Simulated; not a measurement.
# MgO, PBE: a self-consistent calculation at fixed positions

Program: an electronic-structure code (development build), plane waves with its own PAW datasets. The cell is a slab in vacuum. It was generated, and needn't be a real material.

## Input

Lengths are in Å, energies in eV and positions fractional. Keys for the starting density, mixing and convergence are left out.

```yaml
crystal:
  lattice:
    - [2.955893, 0.0, 0.0]
    - [1.496289, 2.568013, 0.0]
    - [0.0, 0.0, 10.880811]
  atoms:
    - { symbol: Mg, position: [0.092505, 0.09907, 0.047275] }
    - { symbol: O, position: [0.761392, 0.804426, 0.171879] }
kpoints:
  mp_grid: { grid: [7, 7, 1], shift: [0.5, 0.5, 0.0] }
magnetization:
  spin_polarized: false
scf:
  occupations: { method: fermi_dirac }
  lower_state_search: "off"
hamiltonian:
  pseudopotentials: { kind: paw }
  xc: pbe
basis:
  ecutwfc: 420
```

## Result

- Free energy: -2489.4919 eV per cell, -1244.7460 eV per atom (its zero depends on the PAW datasets)
- Energy extrapolated to zero smearing: -2489.4542 eV per cell
- Valence electrons: 16
- k-points at the start of the run: 25
- Spin: not polarised

Electrons near each atom are the smooth valence density's integral over a sphere (radii in Å: Mg 1.40, O 0.95). The spheres may overlap, only waves up to 11 Å⁻¹ are summed, and the values aren't ionic charges.

| Atom | Electrons |
|---|---|
| Mg 1 | 9.11 |
| O 2 | 5.38 |

Long-wave Fourier components of the smooth valence density, as its integral over the cell times exp(-iG·r), in electrons:

| h k l | d, Å | Re | Im |
|---|---|---|---|
| 0 0 1 | 10.881 | 11.9 | -8.12 |
| 0 0 2 | 5.440 | 3.99 | -9.50 |
| 0 0 3 | 3.627 | -0.11 | -5.57 |
| 0 0 4 | 2.720 | 0.87 | -2.63 |
| 1 1 0 | 2.570 | -1.22 | -4.57 |
| 0 1 0 | 2.568 | 6.66 | -0.14 |
| 1 0 0 | 2.554 | 5.76 | 0.29 |
| 1 1 1 | 2.501 | 0.10 | -2.70 |
| 1 1 -1 | 2.501 | 0.99 | -7.41 |
| 0 1 1 | 2.499 | 7.70 | -4.56 |
| 0 1 -1 | 2.499 | 3.65 | 0.79 |
| 1 0 1 | 2.486 | 7.57 | -3.40 |
| 1 0 -1 | 2.486 | 3.06 | 0.26 |
| 1 1 2 | 2.324 | 1.48 | -4.18 |

This state isn't known to be the ground state.
